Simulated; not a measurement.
# Si2Au2YbSr, PBE: a self-consistent calculation at fixed positions

Program: an electronic-structure code (development build), plane waves with its own PAW datasets. The cell is a crystal's, with a point defect. It was generated, and needn't be a real material.

## Input

Lengths are in Å, energies in eV and positions fractional. Keys for the starting density, mixing and convergence are left out.

```yaml
crystal:
  lattice:
    - [-2.245926, 3.691329, 3.970313]
    - [4.476539, 0.050999, -0.056194]
    - [2.327383, 3.541133, -3.783705]
  atoms:
    - { symbol: Si, position: [0.657214, 0.359153, 0.004381] }
    - { symbol: Si, position: [0.024817, 0.326829, 0.374796] }
    - { symbol: Au, position: [0.250806, 0.079186, 0.218018] }
    - { symbol: Au, position: [0.797817, 0.013406, 0.781973] }
    - { symbol: Yb, position: [0.632222, 0.641884, 0.320367] }
    - { symbol: Sr, position: [0.179157, 0.741444, 0.805815] }
kpoints:
  mp_grid: { grid: [4, 5, 4], shift: [0.0, 0.0, 0.0] }
magnetization:
  spin_polarized: false
scf:
  occupations: { method: fermi_dirac }
  lower_state_search: "off"
hamiltonian:
  pseudopotentials: { kind: paw }
  xc: pbe
basis:
  ecutwfc: 420
```

## Result

- Free energy: -44912.6657 eV per cell, -7485.4443 eV per atom (its zero depends on the PAW datasets)
- Energy extrapolated to zero smearing: -44912.6015 eV per cell
- Valence electrons: 80
- k-points at the start of the run: 42
- Spin: not polarised

Electrons near each atom are the smooth valence density's integral over a sphere (radii in Å: Si 1.40, Au 1.40, Yb 1.40, Sr 1.40). The spheres may overlap, only waves up to 11 Å⁻¹ are summed, and the values aren't ionic charges.

| Atom | Electrons |
|---|---|
| Si 1 | 3.46 |
| Si 2 | 3.40 |
| Au 3 | 18.00 |
| Au 4 | 18.01 |
| Yb 5 | 22.15 |
| Sr 6 | 8.20 |

Long-wave Fourier components of the smooth valence density, as its integral over the cell times exp(-iG·r), in electrons:

| h k l | d, Å | Re | Im |
|---|---|---|---|
| 1 0 0 | 5.408 | -4.88 | 9.80 |
| 0 0 1 | 5.132 | 0.88 | -13.7 |
| 1 -1 -1 | 3.912 | 13.2 | 21.2 |
| 0 1 1 | 3.845 | 10.4 | 6.59 |
| 1 0 -1 | 3.844 | 14.2 | -22.8 |
| 0 1 0 | 3.824 | 12.2 | 9.51 |
| 1 -1 0 | 3.764 | 21.4 | 0.19 |
| 1 0 1 | 3.612 | -4.39 | 10.2 |
| 2 -1 -1 | 2.758 | 3.22 | -11.4 |
| 1 1 0 | 2.726 | 0.41 | -13.5 |
| 1 -1 -2 | 2.711 | -5.67 | -9.20 |
| 2 0 0 | 2.704 | -22.8 | -13.3 |
| 1 1 1 | 2.689 | -31.4 | 22.1 |
| 2 -1 0 | 2.662 | -31.5 | 14.4 |

This state isn't known to be the ground state.
